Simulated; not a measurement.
# SrBHf3, a composed functional: a self-consistent calculation at fixed positions

Program: an electronic-structure code (development build), plane waves with its own PAW datasets. The cell is a known structure type with other elements put in, at an estimated volume. It was generated, and needn't be a real material.

## Input

Lengths are in Å, energies in eV and positions fractional. Keys for the starting density, mixing and convergence are left out.

```yaml
crystal:
  lattice:
    - [4.318539, 0.0, 0.0]
    - [0.0, 4.318539, 0.0]
    - [0.0, 0.0, 4.318539]
  atoms:
    - { symbol: Sr, position: [0.0, 0.0, 0.0] }
    - { symbol: B, position: [0.5, 0.5, 0.5] }
    - { symbol: Hf, position: [0.0, 0.5, 0.5] }
    - { symbol: Hf, position: [0.5, 0.0, 0.5] }
    - { symbol: Hf, position: [0.5, 0.5, 0.0] }
kpoints:
  mp_grid: { grid: [3, 3, 3], shift: [0, 0, 0] }
magnetization:
  spin_polarized: false
scf:
  occupations: { method: fermi_dirac }
hamiltonian:
  pseudopotentials: { kind: paw }
  xc: { preset: r2scan0, exx: 0.242 }
basis:
  ecutwfc: 500
```

## Result

The hybrid ran on the mesh above. Its free energy and density were then corrected to a 4×4×4 mesh, by adding the change that an r2SCAN run showed between the two meshes.

- Free energy: -50891.4666 eV per cell, -10178.2933 eV per atom (its zero depends on the PAW datasets)
- Valence electrons: 91
- k-points at the start of the run: 4
- Spin: not polarised

Electrons near each atom are the smooth valence density's integral over a sphere (radii in Å: Sr 1.40, B 1.15, Hf 1.40). The spheres may overlap, only waves up to 11 Å⁻¹ are summed, and the values aren't ionic charges.

| Atom | Electrons |
|---|---|
| Sr 1 | 8.58 |
| B 2 | 3.73 |
| Hf 3 | 24.52 |
| Hf 4 | 24.52 |
| Hf 5 | 24.52 |

Long-wave Fourier components of the smooth valence density, as its integral over the cell times exp(-iG·r), in electrons:

| h k l | d, Å | Re | Im |
|---|---|---|---|
| 0 0 1 | 4.319 | -16.7 | 0.00 |
| 0 1 0 | 4.319 | -16.7 | 0.00 |
| 1 0 0 | 4.319 | -16.7 | 0.00 |
| 0 1 1 | 3.054 | -11.3 | 0.00 |
| 0 1 -1 | 3.054 | -11.3 | 0.00 |
| 1 0 1 | 3.054 | -11.3 | 0.00 |
| 1 0 -1 | 3.054 | -11.3 | 0.00 |
| 1 1 0 | 3.054 | -11.3 | 0.00 |
| 1 -1 0 | 3.054 | -11.3 | 0.00 |
| 1 1 1 | 2.493 | 47.8 | 0.00 |
| 1 1 -1 | 2.493 | 47.8 | 0.00 |
| 1 -1 1 | 2.493 | 47.8 | 0.00 |
| 1 -1 -1 | 2.493 | 47.8 | 0.00 |
| 0 0 2 | 2.159 | 43.3 | 0.00 |

This state isn't known to be the ground state.
